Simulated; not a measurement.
# Ca2Ni2Ge2H2, PBEsol with spin-orbit coupling: a self-consistent calculation at fixed positions

Program: an electronic-structure code (development build), plane waves with its own PAW datasets. The cell is strained, with displaced atoms. It was generated, and needn't be a real material.

## Input

Lengths are in Å, energies in eV and positions fractional. Keys for the starting density, mixing and convergence are left out.

```yaml
crystal:
  lattice:
    - [4.031927, 0.037246, -0.035932]
    - [0.037246, 4.014386, -0.048741]
    - [-0.069713, -0.094565, 7.758516]
  atoms:
    - { symbol: Ca, position: [0.223995, 0.228688, 0.164154] }
    - { symbol: Ca, position: [0.76341, 0.764555, 0.839887] }
    - { symbol: Ni, position: [0.770168, 0.286581, 0.495824], spin: 2, spin_axis: [-0.00898, -0.01219, 0.99989] }
    - { symbol: Ni, position: [0.235952, 0.726266, 0.494607], spin: 2, spin_axis: [-0.00898, -0.01219, 0.99989] }
    - { symbol: Ge, position: [0.209072, 0.256077, 0.670095] }
    - { symbol: Ge, position: [0.749895, 0.72905, 0.337776] }
    - { symbol: H, position: [0.741739, 0.212445, 0.003398] }
    - { symbol: H, position: [0.260135, 0.76363, 0.991984] }
kpoints:
  mp_grid: { grid: [5, 5, 3], shift: [0.0, 0.0, 0.5] }
magnetization:
  noncollinear: true
  spin_orbit: true
scf:
  occupations: { method: fermi_dirac }
hamiltonian:
  pseudopotentials: { kind: paw_fr }
  xc: pbesol
basis:
  ecutwfc: 420
```

## Result

- Free energy: -23740.3384 eV per cell, -2967.5423 eV per atom (its zero depends on the PAW datasets)
- Energy extrapolated to zero smearing: -23740.2834 eV per cell
- Valence electrons: 86
- k-points at the start of the run: 75
- Spin: spinor wavefunctions, with every site's spin moment under 0.01 μB

Electrons near each atom are the smooth valence density's integral over a sphere (radii in Å: Ca 1.40, Ni 1.38, Ge 1.40, H 0.66). The spheres may overlap, only waves up to 11 Å⁻¹ are summed, and the values aren't ionic charges.

| Atom | Electrons |
|---|---|
| Ca 1 | 8.47 |
| Ca 2 | 8.47 |
| Ni 3 | 17.90 |
| Ni 4 | 17.77 |
| Ge 5 | 13.10 |
| Ge 6 | 13.21 |
| H 7 | 0.63 |
| H 8 | 0.62 |

Long-wave Fourier components of the smooth valence density, as its integral over the cell times exp(-iG·r), in electrons:

| h k l | d, Å | Re | Im |
|---|---|---|---|
| 0 0 1 | 7.756 | -36.2 | -0.80 |
| 1 0 0 | 4.031 | 7.75 | 0.38 |
| 0 1 0 | 4.013 | -5.80 | 0.20 |
| 0 0 2 | 3.878 | 14.9 | 2.57 |
| 1 0 -1 | 3.603 | -10.9 | -2.23 |
| 0 1 -1 | 3.600 | 0.09 | -1.21 |
| 1 0 1 | 3.551 | 3.39 | 1.43 |
| 0 1 1 | 3.530 | 14.9 | 0.29 |
| 1 1 0 | 2.870 | -2.15 | -5.37 |
| 0 1 -2 | 2.823 | 21.3 | 2.54 |
| 1 0 -2 | 2.820 | 25.9 | 3.01 |
| 1 -1 0 | 2.818 | 1.04 | 1.25 |
| 1 0 2 | 2.770 | -23.7 | -1.37 |
| 0 1 2 | 2.756 | -29.8 | -0.02 |

This state isn't known to be the ground state.
